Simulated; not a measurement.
# Ag2Hg2As2S6, a composed functional: a self-consistent calculation at fixed positions

Program: an electronic-structure code (development build), plane waves with its own PAW datasets. The cell is strained, with displaced atoms. It was generated, and needn't be a real material.

## Input

Lengths are in Å, energies in eV and positions fractional. Keys for the starting density, mixing and convergence are left out.

```yaml
crystal:
  lattice:
    - [-8.04799, -0.194949, 0.03451]
    - [-1.625525, -5.561888, 2.843658]
    - [-1.340993, 5.584435, 3.019624]
  atoms:
    - { symbol: Ag, position: [0.729546, 0.008949, 0.05731] }
    - { symbol: Ag, position: [0.249994, 0.040687, 0.014951] }
    - { symbol: Hg, position: [0.211967, 0.688488, 0.306205] }
    - { symbol: Hg, position: [0.674712, 0.379304, 0.717429] }
    - { symbol: As, position: [0.73324, 0.653042, 0.341998] }
    - { symbol: As, position: [0.197929, 0.368965, 0.686736] }
    - { symbol: S, position: [0.591134, 0.412514, 0.410757] }
    - { symbol: S, position: [0.090807, 0.422242, 0.398691] }
    - { symbol: S, position: [0.007263, 0.189066, 0.754594] }
    - { symbol: S, position: [0.500325, 0.782882, 0.208438] }
    - { symbol: S, position: [0.571935, 0.038199, 0.770943] }
    - { symbol: S, position: [0.0655, 0.767035, 0.007866] }
kpoints:
  mp_grid: { grid: [3, 4, 4], shift: [0.5, 0.0, 0.0] }
magnetization:
  spin_polarized: false
scf:
  occupations: { method: fermi_dirac }
  lower_state_search: "off"
hamiltonian:
  pseudopotentials: { kind: paw }
  xc:
    exchange: { pbe: { weight: 1.0, kappa: 1.028, mu: 0.221 } }
    correlation: lyp
basis:
  ecutwfc: 420
```

## Result

- Free energy: -57947.7857 eV per cell, -4828.9821 eV per atom (its zero depends on the PAW datasets)
- Energy extrapolated to zero smearing: -57947.7853 eV per cell
- Valence electrons: 144
- k-points at the start of the run: 26
- Spin: not polarised

Electrons near each atom are the smooth valence density's integral over a sphere (radii in Å: Ag 1.40, Hg 1.40, As 1.40, S 1.32). The spheres may overlap, only waves up to 11 Å⁻¹ are summed, and the values aren't ionic charges.

| Atom | Electrons |
|---|---|
| Ag 1 | 18.20 |
| Ag 2 | 18.11 |
| Hg 3 | 18.58 |
| Hg 4 | 18.64 |
| As 5 | 13.95 |
| As 6 | 14.25 |
| S 7 | 5.60 |
| S 8 | 5.51 |
| S 9 | 5.32 |
| S 10 | 5.33 |
| S 11 | 5.31 |
| S 12 | 5.50 |

Long-wave Fourier components of the smooth valence density, as the integral over the cell of the density times exp(-iG·r), in electrons:

| h k l | d, Å | Re | Im |
|---|---|---|---|
| 1 0 0 | 7.156 | -3.17 | -1.01 |
| 0 1 -1 | 5.566 | 1.04 | 4.59 |
| 1 1 0 | 5.379 | 2.19 | -0.06 |
| 1 0 1 | 5.305 | -5.95 | -3.54 |
| 0 0 1 | 5.247 | 9.38 | -6.16 |
| 0 1 0 | 5.110 | -2.59 | -0.86 |
| 1 1 -1 | 4.524 | -6.34 | 2.42 |
| 1 -1 1 | 4.273 | 3.24 | 4.51 |
| 2 1 0 | 3.783 | -9.34 | 12.4 |
| 2 0 1 | 3.681 | -2.77 | 18.8 |
| 1 0 -1 | 3.624 | 4.23 | -0.54 |
| 2 0 0 | 3.578 | -54.1 | -42.1 |
| 1 -1 0 | 3.512 | -5.79 | -3.20 |
| 1 1 1 | 3.281 | 2.17 | 1.79 |

This state isn't known to be the ground state.
